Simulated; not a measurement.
# Zr, PBE: a self-consistent calculation at fixed positions

Program: an electronic-structure code (development build), plane waves with its own PAW datasets. The cell is a known structure type with other elements put in, then strained and with its atoms displaced. It was generated, and needn't be a real material.

## Input

Lengths are in Å, energies in eV and positions fractional. Keys for the starting density, mixing and convergence are left out.

```yaml
crystal:
  lattice:
    - [0.063124, 2.155882, 2.059182]
    - [2.085282, -0.004343, 2.126649]
    - [2.054914, 2.192981, 0.026025]
  atoms:
    - { symbol: Zr, position: [0.976961, 0.084317, 0.918026] }
kpoints:
  mp_grid: { grid: [8, 7, 7], shift: [0.5, 0.5, 0.0] }
magnetization:
  spin_polarized: false
scf:
  occupations: { method: fermi_dirac }
  lower_state_search: "off"
hamiltonian:
  pseudopotentials: { kind: paw }
  xc: pbe
basis:
  ecutwfc: 420
```

## Result

- Free energy: -4183.4315 eV per cell, -4183.4315 eV per atom (its zero depends on the PAW datasets)
- Energy extrapolated to zero smearing: -4183.4141 eV per cell
- Valence electrons: 12
- k-points at the start of the run: 196
- Spin: not polarised

Electrons near each atom are the smooth valence density's integral over a sphere (radii in Å: Zr 1.40). The spheres may overlap, only waves up to 11 Å⁻¹ are summed, and the values aren't ionic charges.

| Atom | Electrons |
|---|---|
| Zr 1 | 10.50 |

Long-wave Fourier components of the smooth valence density, as its integral over the cell times exp(-iG·r), in electrons:

| h k l | d, Å | Re | Im |
|---|---|---|---|
| 0 1 0 | 2.461 | 3.93 | -2.30 |
| 1 1 1 | 2.455 | 4.50 | 0.59 |
| 0 0 1 | 2.409 | 3.82 | 2.16 |
| 1 0 0 | 2.354 | 4.18 | 0.61 |
| 1 0 1 | 2.176 | 2.94 | 2.28 |
| 1 1 0 | 2.078 | 3.16 | -1.28 |
| 0 1 1 | 2.037 | 3.29 | -0.05 |
| 0 1 -1 | 1.518 | 0.76 | -1.31 |
| 1 1 2 | 1.499 | 1.15 | 0.86 |
| 1 2 1 | 1.489 | 1.30 | -0.55 |
| 2 1 1 | 1.488 | 1.34 | 0.38 |
| 1 -1 0 | 1.475 | 1.05 | 0.84 |
| 1 0 -1 | 1.423 | 1.08 | -0.42 |
| 1 0 2 | 1.306 | 0.26 | 0.63 |

This state isn't known to be the ground state.
